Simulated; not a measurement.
# Cu4FeGa2S7, a composed functional: a self-consistent calculation at fixed positions

Program: an electronic-structure code (development build), plane waves with its own PAW datasets. The cell is a known structure type with other elements put in, at an estimated volume. It was generated, and needn't be a real material.

## Input

Lengths are in Å, energies in eV and positions fractional. Keys for the starting density, mixing and convergence are left out.

```yaml
crystal:
  lattice:
    - [0.0, 5.355911, 0.0]
    - [5.866976, -2.677955, 0.0]
    - [1.255499, 0.0, -8.24227]
  atoms:
    - { symbol: Cu, position: [0.84838, 0.28596, 0.06516] }
    - { symbol: Cu, position: [0.56242, 0.71404, 0.93484] }
    - { symbol: Cu, position: [0.42127, 0.42294, 0.35771] }
    - { symbol: Cu, position: [0.99833, 0.57706, 0.64229] }
    - { symbol: Fe, position: [0.72, 0.0, 0.5] }
    - { symbol: Ga, position: [0.15374, 0.85048, 0.21629] }
    - { symbol: Ga, position: [0.30326, 0.14952, 0.78371] }
    - { symbol: S, position: [0.9789, 0.0, 0.0] }
    - { symbol: S, position: [0.52764, 0.13668, 0.28209] }
    - { symbol: S, position: [0.39096, 0.86332, 0.71791] }
    - { symbol: S, position: [0.2366, 0.5678, 0.1469] }
    - { symbol: S, position: [0.6688, 0.4322, 0.8531] }
    - { symbol: S, position: [0.82728, 0.71376, 0.4182] }
    - { symbol: S, position: [0.11352, 0.28624, 0.5818] }
kpoints:
  mp_grid: { grid: [4, 3, 3], shift: [0.0, 0.0, 0.5] }
magnetization:
  spin_polarized: false
scf:
  occupations: { method: fermi_dirac }
  lower_state_search: "off"
hamiltonian:
  pseudopotentials: { kind: paw }
  xc: { exchange: { b88: 0.47, slater: 0.53 }, correlation: pbe }
basis:
  ecutwfc: 420
```

## Result

- Free energy: -44344.9725 eV per cell, -3167.4980 eV per atom (its zero depends on the PAW datasets)
- Energy extrapolated to zero smearing: -44344.8100 eV per cell
- Valence electrons: 160
- k-points at the start of the run: 19
- Spin: not polarised

Electrons near each atom are the smooth valence density's integral over a sphere (radii in Å: Cu 1.40, Fe 1.40, Ga 1.40, S 1.32). The spheres may overlap, only waves up to 11 Å⁻¹ are summed, and the values aren't ionic charges.

| Atom | Electrons |
|---|---|
| Cu 1 | 18.77 |
| Cu 2 | 18.77 |
| Cu 3 | 18.78 |
| Cu 4 | 18.78 |
| Fe 5 | 15.63 |
| Ga 6 | 12.60 |
| Ga 7 | 12.60 |
| S 8 | 5.39 |
| S 9 | 5.41 |
| S 10 | 5.41 |
| S 11 | 5.45 |
| S 12 | 5.45 |
| S 13 | 5.41 |
| S 14 | 5.41 |

Long-wave Fourier components of the smooth valence density, as its integral over the cell times exp(-iG·r), in electrons:

| h k l | d, Å | Re | Im |
|---|---|---|---|
| 0 0 1 | 8.242 | 0.96 | 0.00 |
| 0 1 0 | 5.800 | -10.8 | 0.00 |
| 0 1 1 | 5.120 | -6.71 | 0.00 |
| 1 0 0 | 4.863 | -3.54 | 5.65 |
| 1 -1 0 | 4.863 | -3.54 | 5.65 |
| 0 1 -1 | 4.439 | 8.36 | 0.00 |
| 1 0 1 | 4.309 | -5.24 | 10.3 |
| 1 -1 -1 | 4.309 | -5.24 | 10.3 |
| 0 0 2 | 4.121 | 8.07 | 0.00 |
| 1 -1 1 | 4.077 | -1.29 | 1.11 |
| 1 0 -1 | 4.077 | -1.29 | 1.11 |
| 0 1 2 | 3.627 | 0.88 | 0.00 |
| 1 0 2 | 3.247 | 3.92 | -7.55 |
| 1 -1 -2 | 3.247 | 3.92 | -7.55 |

This state isn't known to be the ground state.
